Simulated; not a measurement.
# Pd6Ni4La2, PBE: a self-consistent calculation at fixed positions

Program: an electronic-structure code (development build), plane waves with its own PAW datasets. The cell is a known structure type with other elements put in, then strained and with its atoms displaced. It was generated, and needn't be a real material.

## Input

Lengths are in Å, energies in eV and positions fractional. Keys for the starting density, mixing and convergence are left out.

```yaml
crystal:
  lattice:
    - [5.13653, 3.96605, -0.013702]
    - [5.152528, -3.986824, -0.001552]
    - [0.007703, 0.007967, -5.208492]
  atoms:
    - { symbol: Pd, position: [0.48098, 0.908606, 0.764995] }
    - { symbol: Pd, position: [0.502337, 0.114432, 0.303684] }
    - { symbol: Pd, position: [0.90993, 0.445479, 0.231188] }
    - { symbol: Pd, position: [0.078999, 0.528474, 0.697453] }
    - { symbol: Ni, position: [0.237836, 0.170842, 0.040521] }
    - { symbol: Ni, position: [0.811878, 0.803512, 0.547167] }
    - { symbol: Ni, position: [0.797858, 0.818635, 0.035026] }
    - { symbol: Ni, position: [0.216608, 0.223807, 0.482555] }
    - { symbol: Pd, position: [0.096199, 0.907979, 0.742269] }
    - { symbol: Pd, position: [0.969367, 0.051266, 0.244715] }
    - { symbol: La, position: [0.626903, 0.326982, 0.768348] }
    - { symbol: La, position: [0.341064, 0.661041, 0.198906] }
kpoints:
  mp_grid: { grid: [3, 3, 4], shift: [0.5, 0.5, 0.0] }
magnetization:
  spin_polarized: false
scf:
  occupations: { method: fermi_dirac }
  lower_state_search: "off"
hamiltonian:
  pseudopotentials: { kind: paw }
  xc: pbe
basis:
  ecutwfc: 420
```

## Result

- Free energy: -77696.2367 eV per cell, -6474.6864 eV per atom (its zero depends on the PAW datasets)
- Energy extrapolated to zero smearing: -77695.9933 eV per cell
- Valence electrons: 202
- k-points at the start of the run: 19
- Spin: not polarised

Electrons near each atom are the smooth valence density's integral over a sphere (radii in Å: Pd 1.40, Ni 1.38, La 1.40). The spheres may overlap, only waves up to 11 Å⁻¹ are summed, and the values aren't ionic charges.

| Atom | Electrons |
|---|---|
| Pd 1 | 17.52 |
| Pd 2 | 17.82 |
| Pd 3 | 17.37 |
| Pd 4 | 17.47 |
| Ni 5 | 18.10 |
| Ni 6 | 17.88 |
| Ni 7 | 17.70 |
| Ni 8 | 18.42 |
| Pd 9 | 17.51 |
| Pd 10 | 17.55 |
| La 11 | 8.15 |
| La 12 | 8.17 |

Long-wave Fourier components of the smooth valence density, as its integral over the cell times exp(-iG·r), in electrons:

| h k l | d, Å | Re | Im |
|---|---|---|---|
| 0 1 0 | 6.305 | 38.5 | -1.21 |
| 1 0 0 | 6.280 | 30.6 | -9.46 |
| 0 0 1 | 5.208 | -3.91 | -4.29 |
| 1 1 0 | 5.144 | -52.5 | 4.45 |
| 1 0 1 | 4.017 | 6.86 | -0.95 |
| 0 1 -1 | 4.017 | 36.6 | 6.09 |
| 0 1 1 | 4.014 | -26.5 | 3.14 |
| 1 0 -1 | 4.001 | -14.9 | 6.98 |
| 1 -1 0 | 3.976 | 22.3 | -12.3 |
| 1 1 1 | 3.666 | 0.56 | -8.42 |
| 1 1 -1 | 3.655 | 16.0 | -11.1 |
| 1 -1 1 | 3.165 | 7.55 | -11.1 |
| 1 -1 -1 | 3.156 | -2.73 | 9.90 |
| 1 2 0 | 3.154 | -19.2 | 9.66 |

This state isn't known to be the ground state.
